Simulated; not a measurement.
# Tm3Cl9Sb2, r2SCAN: a self-consistent calculation at fixed positions

Program: an electronic-structure code (development build), plane waves with its own PAW datasets. The cell is a known structure type with other elements put in, at an estimated volume. It was generated, and needn't be a real material.

## Input

Lengths are in Å, energies in eV and positions fractional. Keys for the starting density, mixing and convergence are left out.

```yaml
crystal:
  lattice:
    - [3.586473, 6.211951, 0.0]
    - [-3.586473, 6.211951, 0.0]
    - [0.0, 0.0, 8.78176]
  atoms:
    - { symbol: Tm, position: [0.3333, 0.3334, 0.3241] }
    - { symbol: Tm, position: [0.6667, 0.6666, 0.6759] }
    - { symbol: Cl, position: [0.3569, 0.8484, 0.3219] }
    - { symbol: Cl, position: [0.7947, 0.3569, 0.3219] }
    - { symbol: Cl, position: [0.8484, 0.7947, 0.3219] }
    - { symbol: Cl, position: [0.2053, 0.1516, 0.6781] }
    - { symbol: Cl, position: [0.1516, 0.6431, 0.6781] }
    - { symbol: Cl, position: [0.6431, 0.2053, 0.6781] }
    - { symbol: Cl, position: [0.4705, 0.5295, 0.0] }
    - { symbol: Cl, position: [0.0, 0.4705, 0.0] }
    - { symbol: Cl, position: [0.5295, 0.0, 0.0] }
    - { symbol: Tm, position: [0.0, 0.0, 0.0] }
    - { symbol: Sb, position: [0.3333, 0.3334, 0.8139] }
    - { symbol: Sb, position: [0.6667, 0.6666, 0.1861] }
kpoints:
  mp_grid: { grid: [3, 3, 2], shift: [0.0, 0.0, 0.5] }
magnetization:
  spin_polarized: false
scf:
  occupations: { method: fermi_dirac }
  lower_state_search: standard
hamiltonian:
  pseudopotentials: { kind: paw }
  xc: r2scan
basis:
  ecutwfc: 500
```

## Result

- Free energy: -61527.0089 eV per cell, -4394.7863 eV per atom (its zero depends on the PAW datasets)
- Energy extrapolated to zero smearing: -61526.5049 eV per cell
- Valence electrons: 162
- k-points at the start of the run: 6
- Spin: not polarised

Electrons near each atom are the smooth valence density's integral over a sphere (radii in Å: Tm 1.40, Cl 1.28, Sb 1.40). The spheres may overlap, only waves up to 11 Å⁻¹ are summed, and the values aren't ionic charges.

| Atom | Electrons |
|---|---|
| Tm 1 | 20.81 |
| Tm 2 | 20.81 |
| Cl 3 | 6.33 |
| Cl 4 | 6.33 |
| Cl 5 | 6.33 |
| Cl 6 | 6.33 |
| Cl 7 | 6.33 |
| Cl 8 | 6.33 |
| Cl 9 | 6.28 |
| Cl 10 | 6.28 |
| Cl 11 | 6.28 |
| Tm 12 | 20.81 |
| Sb 13 | 13.44 |
| Sb 14 | 13.44 |

Long-wave Fourier components of the smooth valence density, as its integral over the cell times exp(-iG·r), in electrons:

| h k l | d, Å | Re | Im |
|---|---|---|---|
| 0 0 1 | 8.782 | 15.5 | 0.00 |
| 0 1 0 | 6.212 | -15.8 | 0.00 |
| 1 0 0 | 6.212 | -15.8 | 0.00 |
| 1 1 0 | 6.212 | -15.8 | 0.00 |
| 0 1 1 | 5.071 | 15.7 | 0.00 |
| 0 1 -1 | 5.071 | 18.5 | 0.00 |
| 1 0 1 | 5.071 | 15.7 | 0.00 |
| 1 0 -1 | 5.071 | 18.5 | 0.00 |
| 1 1 1 | 5.071 | 18.5 | 0.00 |
| 1 1 -1 | 5.071 | 15.7 | 0.00 |
| 0 0 2 | 4.391 | -22.5 | 0.00 |
| 1 2 0 | 3.587 | 59.1 | -2.51 |
| 1 -1 0 | 3.587 | 59.1 | -2.51 |
| 2 1 0 | 3.587 | 59.1 | 2.51 |

This state isn't known to be the ground state.
